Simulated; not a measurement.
# Br6Ti2Cs2, PBE: a self-consistent calculation at fixed positions

Program: an electronic-structure code (development build), plane waves with its own PAW datasets. The cell is strained, with displaced atoms. It was generated, and needn't be a real material.

## Input

Lengths are in Å, energies in eV and positions fractional. Keys for the starting density, mixing and convergence are left out.

```yaml
crystal:
  lattice:
    - [3.526496, 6.333217, -0.108668]
    - [-3.988323, 6.599852, 0.367496]
    - [-0.395373, 0.12408, 6.324299]
  atoms:
    - { symbol: Br, position: [0.161279, 0.156783, 0.247975] }
    - { symbol: Br, position: [0.853945, 0.329773, 0.738914] }
    - { symbol: Br, position: [0.691016, 0.178417, 0.270576] }
    - { symbol: Br, position: [0.822044, 0.829939, 0.756648] }
    - { symbol: Br, position: [0.186468, 0.657563, 0.242555] }
    - { symbol: Br, position: [0.297824, 0.856362, 0.710157] }
    - { symbol: Ti, position: [0.010259, 0.000509, 0.02196] }
    - { symbol: Ti, position: [0.979388, 0.028298, 0.480815] }
    - { symbol: Cs, position: [0.351518, 0.345813, 0.71675] }
    - { symbol: Cs, position: [0.676986, 0.641332, 0.24084] }
kpoints:
  mp_grid: { grid: [3, 3, 3], shift: [0.0, 0.0, 0.5] }
magnetization:
  spin_polarized: false
scf:
  occupations: { method: fermi_dirac, width: 0.0202 }
  lower_state_search: "off"
hamiltonian:
  pseudopotentials: { kind: paw }
  xc: pbe
basis:
  ecutwfc: 420
```

## Result

- Free energy: -33051.3068 eV per cell, -3305.1307 eV per atom (its zero depends on the PAW datasets)
- Energy extrapolated to zero smearing: -33051.2958 eV per cell
- Valence electrons: 84
- k-points at the start of the run: 14
- Spin: not polarised

Electrons near each atom are the smooth valence density's integral over a sphere (radii in Å: Br 1.40, Ti 1.40, Cs 1.40). The spheres may overlap, only waves up to 11 Å⁻¹ are summed, and the values aren't ionic charges.

| Atom | Electrons |
|---|---|
| Br 1 | 6.23 |
| Br 2 | 6.13 |
| Br 3 | 6.36 |
| Br 4 | 6.09 |
| Br 5 | 6.14 |
| Br 6 | 6.21 |
| Ti 7 | 10.85 |
| Ti 8 | 11.32 |
| Cs 9 | 6.69 |
| Cs 10 | 6.69 |

Long-wave Fourier components of the smooth valence density, as the integral over the cell of the density times exp(-iG·r), in electrons:

| h k l | d, Å | Re | Im |
|---|---|---|---|
| 0 1 0 | 6.654 | 18.9 | -2.85 |
| 1 1 0 | 6.452 | 23.0 | -2.54 |
| 0 0 1 | 6.284 | -3.03 | -2.92 |
| 1 0 0 | 6.276 | 21.4 | 0.72 |
| 0 1 1 | 4.889 | 0.12 | 1.95 |
| 1 0 -1 | 4.649 | -0.09 | 1.88 |
| 1 1 1 | 4.578 | -3.65 | -4.48 |
| 1 1 -1 | 4.429 | 1.41 | 3.70 |
| 0 1 -1 | 4.304 | -0.54 | 4.09 |
| 1 0 1 | 4.258 | 2.13 | -2.67 |
| 1 2 0 | 3.840 | 17.2 | -4.92 |
| 1 -1 0 | 3.729 | 17.3 | 1.30 |
| 2 1 0 | 3.621 | 17.2 | -4.05 |
| 1 2 1 | 3.421 | -1.40 | -0.53 |

This state isn't known to be the ground state.
